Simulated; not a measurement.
# MgO2H2SiFe2V, a composed functional +U: a self-consistent calculation at fixed positions

Program: an electronic-structure code (development build), plane waves with its own PAW datasets. The cell is a stack of two films. It was generated, and needn't be a real material.

## Input

Lengths are in Å, energies in eV and positions fractional. Keys for the starting density, mixing and convergence are left out.

```yaml
crystal:
  lattice:
    - [3.478152, 0.007618, -0.026866]
    - [-0.779829, -5.446072, 0.049928]
    - [-0.039819, -0.041759, 5.25668]
  atoms:
    - { symbol: Mg, position: [0.526469, 0.840289, 0.192084], spin: 0.0 }
    - { symbol: O, position: [0.141884, 0.092424, 0.232964], spin: 0.0 }
    - { symbol: O, position: [0.902411, 0.596827, 0.152363], spin: 0.0 }
    - { symbol: H, position: [0.209222, 0.246195, 0.20106], spin: 0.0 }
    - { symbol: H, position: [0.870309, 0.429046, 0.234402], spin: 0.0 }
    - { symbol: Si, position: [0.895625, 0.995176, 0.707015], spin: 0.0 }
    - { symbol: Fe, position: [0.379374, 0.758119, 0.701767], spin: 4.0 }
    - { symbol: Fe, position: [0.409106, 0.267842, 0.702244], spin: -4.0 }
    - { symbol: V, position: [0.881777, 0.514662, 0.690005], spin: 2.0 }
kpoints:
  mp_grid: { grid: [5, 4, 4], shift: [0.5, 0.5, 0.5] }
magnetization:
  spin_polarized: true
scf:
  occupations: { method: fermi_dirac }
hamiltonian:
  pseudopotentials: { kind: paw }
  xc: { exchange: { b88: 0.23, pbe: 0.77 }, correlation: lyp }
  hubbard:
    projectors: atomic
    sites:
      - { species: Fe, l: d, u_eff: 3.87 }
      - { species: V, l: d, u_eff: 2.88 }
      - { species: O, l: p, u_eff: 6.04 }
basis:
  ecutwfc: 420
```

## Result

- Free energy: -15597.9994 eV per cell, -1733.1110 eV per atom (its zero depends on the PAW datasets)
- Energy extrapolated to zero smearing: -15597.9694 eV per cell
- Valence electrons: 73
- k-points at the start of the run: 40
- Spin: collinear
- Total spin moment of the cell: about -1.0 μB

Electrons near each atom are the smooth valence density's integral over a sphere (radii in Å: Mg 1.40, O 0.95, H 0.66, Si 1.40, Fe 1.40, V 1.40). The spheres may overlap, only waves up to 11 Å⁻¹ are summed, and the values aren't ionic charges. The spin moments are the program's own, from other spheres that don't overlap.

| Atom | Electrons | Spin moment, μB |
|---|---|---|
| Mg 1 | 9.18 | 0.01 |
| O 2 | 5.99 | 0.00 |
| O 3 | 5.86 | 0.00 |
| H 4 | 1.39 | 0.00 |
| H 5 | 0.97 | 0.00 |
| Si 6 | 4.03 | 0.07 |
| Fe 7 | 16.62 | -1.39 |
| Fe 8 | 16.33 | -1.84 |
| V 9 | 13.07 | 1.65 |

Long-wave Fourier components of the smooth valence density, as its integral over the cell times exp(-iG·r), in electrons:

| h k l | d, Å | Re | Im |
|---|---|---|---|
| 0 1 0 | 5.444 | -5.06 | 7.59 |
| 0 0 1 | 5.256 | -6.06 | 20.4 |
| 0 1 1 | 3.812 | 6.68 | -9.10 |
| 0 1 -1 | 3.751 | -1.07 | 15.1 |
| 1 0 0 | 3.442 | -11.3 | -8.01 |
| 1 -1 0 | 3.119 | -5.76 | -5.77 |
| 1 0 -1 | 2.896 | -4.16 | 13.7 |
| 1 0 1 | 2.862 | 9.95 | -7.04 |
| 1 1 0 | 2.737 | -12.4 | -12.8 |
| 0 2 0 | 2.722 | -12.8 | 0.65 |
| 1 -1 -1 | 2.707 | -6.06 | 7.60 |
| 1 -1 1 | 2.658 | 7.64 | -3.56 |
| 0 0 2 | 2.628 | -35.3 | -27.5 |
| 0 2 1 | 2.433 | 0.24 | -12.8 |

This state isn't known to be the ground state.
